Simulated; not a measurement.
# Os8, PBE: a self-consistent calculation at fixed positions

Program: an electronic-structure code (development build), plane waves with its own PAW datasets. The cell is strained, with displaced atoms. It was generated, and needn't be a real material.

## Input

Lengths are in Å, energies in eV and positions fractional. Keys for the starting density, mixing and convergence are left out.

```yaml
crystal:
  lattice:
    - [-3.811658, 1.927987, 1.906345]
    - [1.92296, -1.933801, 3.852765]
    - [3.808057, 3.842428, 0.006345]
  atoms:
    - { symbol: Os, position: [0.025573, 0.99704, 0.017076] }
    - { symbol: Os, position: [0.97322, 0.000352, 0.512456] }
    - { symbol: Os, position: [0.00188, 0.484124, 0.742807] }
    - { symbol: Os, position: [0.007717, 0.475551, 0.231745] }
    - { symbol: Os, position: [0.481257, 0.728498, 0.114261] }
    - { symbol: Os, position: [0.499708, 0.73847, 0.621118] }
    - { symbol: Os, position: [0.487085, 0.257455, 0.383564] }
    - { symbol: Os, position: [0.496428, 0.272455, 0.876979] }
kpoints:
  mp_grid: { grid: [4, 4, 4], shift: [0.0, 0.0, 0.5] }
magnetization:
  spin_polarized: false
scf:
  occupations: { method: fermi_dirac }
  lower_state_search: "off"
hamiltonian:
  pseudopotentials: { kind: paw }
  xc: pbe
basis:
  ecutwfc: 420
```

## Result

- Free energy: -91074.5333 eV per cell, -11384.3167 eV per atom (its zero depends on the PAW datasets)
- Energy extrapolated to zero smearing: -91074.4270 eV per cell
- Valence electrons: 128
- k-points at the start of the run: 32
- Spin: not polarised

Electrons near each atom are the smooth valence density's integral over a sphere (radii in Å: Os 1.40). The spheres may overlap, only waves up to 11 Å⁻¹ are summed, and the values aren't ionic charges.

| Atom | Electrons |
|---|---|
| Os 1 | 15.19 |
| Os 2 | 15.15 |
| Os 3 | 15.28 |
| Os 4 | 15.27 |
| Os 5 | 15.24 |
| Os 6 | 15.19 |
| Os 7 | 15.26 |
| Os 8 | 15.26 |

Long-wave Fourier components of the smooth valence density, as its integral over the cell times exp(-iG·r), in electrons:

| h k l | d, Å | Re | Im |
|---|---|---|---|
| 0 0 1 | 5.185 | 0.88 | 0.51 |
| 0 1 0 | 4.646 | -4.72 | -2.96 |
| 1 0 0 | 4.420 | -0.21 | -3.36 |
| 1 0 -1 | 3.968 | 2.88 | -3.24 |
| 0 1 -1 | 3.556 | -1.31 | 1.43 |
| 1 -1 0 | 3.528 | 3.96 | 3.41 |
| 0 1 1 | 3.372 | -2.53 | -0.04 |
| 1 -1 -1 | 3.209 | -1.38 | -2.79 |
| 1 0 1 | 2.971 | -1.00 | -4.20 |
| 1 1 0 | 2.953 | 3.57 | -1.30 |
| 1 1 -1 | 2.856 | 1.69 | -2.68 |
| 1 -1 1 | 2.692 | -0.30 | -2.00 |
| 0 0 2 | 2.593 | 2.39 | -5.26 |
| 1 0 -2 | 2.580 | -2.38 | 5.61 |

This state isn't known to be the ground state.
